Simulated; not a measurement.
# Ni2O4Ag4, r2SCAN +U: a self-consistent calculation at fixed positions

Program: an electronic-structure code (development build), plane waves with its own PAW datasets. The cell matches entry 1509682 of the Crystallography Open Database, at 1.036 times its volume per atom.

## Input

Lengths are in Å, energies in eV and positions fractional. Keys for the starting density, mixing and convergence are left out.

```yaml
crystal:
  lattice:
    - [5.10879853, 0.0, 0.0]
    - [4.25733886, -1.47476993, -8.12598282]
    - [4.25733886, 1.47476993, -8.12598282]
  atoms:
    - { symbol: Ni, position: [0.0, 0.0, 0.0], spin: 2.0 }
    - { symbol: Ni, position: [0.5, 0.5, 0.5], spin: 2.0 }
    - { symbol: O, position: [0.45275, 0.93665, 0.93665] }
    - { symbol: O, position: [0.95275, 0.43665, 0.43665] }
    - { symbol: O, position: [0.04725, 0.56335, 0.56335] }
    - { symbol: O, position: [0.54725, 0.06335, 0.06335] }
    - { symbol: Ag, position: [0.470535, 0.320565, 0.320565] }
    - { symbol: Ag, position: [0.970535, 0.820565, 0.820565] }
    - { symbol: Ag, position: [0.029465, 0.179435, 0.179435] }
    - { symbol: Ag, position: [0.529465, 0.679435, 0.679435] }
kpoints:
  mp_grid: { grid: [4, 6, 6], shift: [0.0, 0.0, 0.0] }
magnetization:
  spin_polarized: true
scf:
  occupations: { method: tetrahedron }
hamiltonian:
  pseudopotentials: { kind: paw }
  xc: r2scan
  hubbard:
    projectors: all-electron-ortho-atomic
    sites: [{ species: Ni, l: d, u_eff: 5.2 }]
basis:
  ecutwfc: 500
```

## Result

- Free energy: -44373.2574 eV per cell, -4437.3257 eV per atom (its zero depends on the PAW datasets)
- Valence electrons: 136
- k-points at the start of the run: 47
- Spin: collinear
- Total spin moment of the cell: about 2.5 μB

Electrons near each atom are the smooth valence density's integral over a sphere (radii in Å: Ni 1.38, O 0.95, Ag 1.40). The spheres may overlap, only waves up to 11 Å⁻¹ are summed, and the values aren't ionic charges. The spin moments are the program's own, from other spheres that don't overlap.

| Atom | Electrons | Spin moment, μB |
|---|---|---|
| Ni 1 | 18.11 | 1.50 |
| Ni 2 | 18.11 | 1.50 |
| O 3 | 5.65 | -0.17 |
| O 4 | 5.65 | -0.17 |
| O 5 | 5.65 | -0.17 |
| O 6 | 5.65 | -0.17 |
| Ag 7 | 17.99 | 0.00 |
| Ag 8 | 17.99 | 0.00 |
| Ag 9 | 17.99 | 0.00 |
| Ag 10 | 17.99 | 0.00 |

Long-wave Fourier components of the smooth valence density, as the integral over the cell of the density times exp(-iG·r), in electrons:

| h k l | d, Å | Re | Im |
|---|---|---|---|
| 0 1 1 | 8.126 | 5.43 | 0.00 |
| 0 2 2 | 4.063 | 17.9 | 0.00 |
| 0 3 3 | 2.709 | 54.5 | 0.00 |
| 2 2 2 | 2.541 | 23.0 | 0.00 |
| 1 0 1 | 2.541 | 23.9 | 0.00 |
| 1 1 0 | 2.541 | 23.9 | 0.00 |
| 2 1 1 | 2.500 | -10.5 | 0.00 |
| 1 1 2 | 2.500 | -16.3 | 0.00 |
| 1 2 1 | 2.500 | -16.3 | 0.00 |
| 2 3 3 | 2.356 | 36.0 | 0.00 |
| 1 0 -1 | 2.356 | 33.0 | 0.00 |
| 1 -1 0 | 2.356 | 33.0 | 0.00 |
| 2 0 0 | 2.263 | 71.1 | 0.00 |
| 1 2 3 | 2.263 | 67.3 | 0.00 |

This state isn't known to be the ground state.
